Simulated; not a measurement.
# Na2Ta2Ge2O10, r2SCAN: a self-consistent calculation at fixed positions

Program: an electronic-structure code (development build), plane waves with its own PAW datasets. The cell is strained, with displaced atoms. It was generated, and needn't be a real material.

## Input

Lengths are in Å, energies in eV and positions fractional. Keys for the starting density, mixing and convergence are left out.

```yaml
crystal:
  lattice:
    - [3.303873, 4.403897, 0.074007]
    - [3.405175, -4.481624, 0.002057]
    - [2.977666, -0.089575, -6.695982]
  atoms:
    - { symbol: Na, position: [0.328608, 0.675998, 0.249067] }
    - { symbol: Na, position: [0.675839, 0.3305, 0.749917] }
    - { symbol: Ta, position: [0.997433, 0.997963, 0.999023] }
    - { symbol: Ta, position: [0.998318, 0.98949, 0.506972] }
    - { symbol: Ge, position: [0.31669, 0.673769, 0.754398] }
    - { symbol: Ge, position: [0.677356, 0.314809, 0.260054] }
    - { symbol: O, position: [0.063318, 0.936758, 0.258316] }
    - { symbol: O, position: [0.924953, 0.058657, 0.753717] }
    - { symbol: O, position: [0.638979, 0.762423, 0.588147] }
    - { symbol: O, position: [0.250239, 0.360119, 0.910873] }
    - { symbol: O, position: [0.378103, 0.249766, 0.411385] }
    - { symbol: O, position: [0.760875, 0.635174, 0.093021] }
    - { symbol: O, position: [0.296536, 0.889365, 0.893989] }
    - { symbol: O, position: [0.115139, 0.700097, 0.607738] }
    - { symbol: O, position: [0.695174, 0.114978, 0.110722] }
    - { symbol: O, position: [0.890219, 0.299612, 0.390811] }
kpoints:
  mp_grid: { grid: [4, 4, 3], shift: [0.5, 0.5, 0.0] }
magnetization:
  spin_polarized: false
scf:
  occupations: { method: fermi_dirac }
  lower_state_search: "off"
hamiltonian:
  pseudopotentials: { kind: paw }
  xc: r2scan
basis:
  ecutwfc: 500
```

## Result

- Free energy: -37171.0376 eV per cell, -2323.1899 eV per atom (its zero depends on the PAW datasets)
- Energy extrapolated to zero smearing: -37171.0376 eV per cell
- Valence electrons: 132
- k-points at the start of the run: 24
- Spin: not polarised

Electrons near each atom are the smooth valence density's integral over a sphere (radii in Å: Na 1.40, Ta 1.40, Ge 1.40, O 0.95). The spheres may overlap, only waves up to 11 Å⁻¹ are summed, and the values aren't ionic charges.

| Atom | Electrons |
|---|---|
| Na 1 | 8.30 |
| Na 2 | 8.31 |
| Ta 3 | 11.95 |
| Ta 4 | 12.06 |
| Ge 5 | 15.00 |
| Ge 6 | 15.51 |
| O 7 | 5.87 |
| O 8 | 5.90 |
| O 9 | 5.87 |
| O 10 | 5.87 |
| O 11 | 5.91 |
| O 12 | 5.86 |
| O 13 | 5.82 |
| O 14 | 5.89 |
| O 15 | 5.82 |
| O 16 | 5.90 |

Long-wave Fourier components of the smooth valence density, as its integral over the cell times exp(-iG·r), in electrons:

| h k l | d, Å | Re | Im |
|---|---|---|---|
| 0 0 1 | 6.729 | -0.64 | 0.17 |
| 0 1 0 | 5.097 | 10.5 | 0.38 |
| 1 0 0 | 5.028 | 9.84 | 0.74 |
| 0 1 1 | 4.943 | -12.7 | 0.03 |
| 1 0 1 | 4.817 | 12.7 | -0.22 |
| 1 -1 0 | 4.441 | -0.62 | -0.85 |
| 1 -1 -1 | 3.735 | 12.9 | -0.03 |
| 1 -1 1 | 3.679 | -12.1 | 1.84 |
| 1 0 -1 | 3.532 | -15.5 | -1.95 |
| 0 1 -1 | 3.531 | 15.9 | 0.39 |
| 0 1 2 | 3.380 | 37.7 | -0.09 |
| 0 0 2 | 3.364 | -17.0 | 1.83 |
| 1 1 1 | 3.346 | -1.13 | -0.47 |
| 1 0 2 | 3.318 | 35.5 | -1.27 |

This state isn't known to be the ground state.
